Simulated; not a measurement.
# NaO5H5, r2SCAN: a self-consistent calculation at fixed positions

Program: an electronic-structure code (development build), plane waves with its own PAW datasets. The system is an isolated atom, molecule or cluster in a periodic box.

## Input

Lengths are in Å, energies in eV and positions fractional. Keys for the starting density, mixing and convergence are left out.

```yaml
crystal:
  lattice:
    - [16.135512, 0.0, 0.0]
    - [0.0, 16.969525, 0.0]
    - [0.0, 0.0, 16.123153]
  atoms:
    - { symbol: Na, position: [0.470075046, 0.491029662, 0.469015226] }
    - { symbol: O, position: [0.614097009, 0.493923287, 0.434190519] }
    - { symbol: H, position: [0.641585073, 0.442090662, 0.435662825] }
    - { symbol: O, position: [0.429245934, 0.51196551, 0.605958223] }
    - { symbol: H, position: [0.427684909, 0.465875864, 0.641310336] }
    - { symbol: O, position: [0.371955493, 0.46582671, 0.364406073] }
    - { symbol: H, position: [0.358414927, 0.409491307, 0.358689664] }
    - { symbol: O, position: [0.48146516, 0.35404839, 0.496198118] }
    - { symbol: H, position: [0.495596275, 0.340799655, 0.550653156] }
    - { symbol: O, position: [0.46288095, 0.628158312, 0.443301967] }
    - { symbol: H, position: [0.473631701, 0.659200345, 0.490515602] }
kpoints:
  mp_grid: { grid: [1, 1, 1], shift: [0.0, 0.0, 0.0] }
magnetization:
  spin_polarized: false
scf:
  occupations: { method: gaussian, width: 0.024 }
  lower_state_search: "off"
hamiltonian:
  pseudopotentials: { kind: paw }
  xc: r2scan
basis:
  ecutwfc: 500
```

## Result

- Free energy: -4397.0526 eV per cell, -399.7321 eV per atom (its zero depends on the PAW datasets)
- Energy extrapolated to zero smearing: -4397.0322 eV per cell
- Valence electrons: 44
- k-points at the start of the run: 1
- Spin: not polarised

Electrons near each atom are the smooth valence density's integral over a sphere (radii in Å: Na 1.40, O 0.95, H 0.66). The spheres may overlap, only waves up to 11 Å⁻¹ are summed, and the values aren't ionic charges.

| Atom | Electrons |
|---|---|
| Na 1 | 8.34 |
| O 2 | 5.55 |
| H 3 | 1.01 |
| O 4 | 5.59 |
| H 5 | 1.05 |
| O 6 | 5.55 |
| H 7 | 1.01 |
| O 8 | 5.62 |
| H 9 | 1.15 |
| O 10 | 5.59 |
| H 11 | 1.12 |

Long-wave Fourier components of the smooth valence density, as its integral over the cell times exp(-iG·r), in electrons:

| h k l | d, Å | Re | Im |
|---|---|---|---|
| 0 1 0 | 16.970 | -38.1 | -2.85 |
| 1 0 0 | 16.136 | -38.4 | -7.32 |
| 0 0 1 | 16.123 | -38.2 | -7.43 |
| 1 1 0 | 11.693 | 32.5 | 8.53 |
| 1 -1 0 | 11.693 | 33.1 | 4.03 |
| 0 1 1 | 11.689 | 32.6 | 8.99 |
| 0 1 -1 | 11.689 | 32.8 | -4.00 |
| 1 0 1 | 11.405 | 33.0 | 10.4 |
| 1 0 -1 | 11.405 | 34.7 | -0.25 |
| 1 1 1 | 9.466 | -28.3 | -10.3 |
| 1 1 -1 | 9.466 | -28.8 | -2.27 |
| 1 -1 1 | 9.466 | -27.6 | -7.14 |
| 1 -1 -1 | 9.466 | -29.5 | 2.96 |
| 0 2 0 | 8.485 | 24.8 | 4.17 |

This state isn't known to be the ground state.
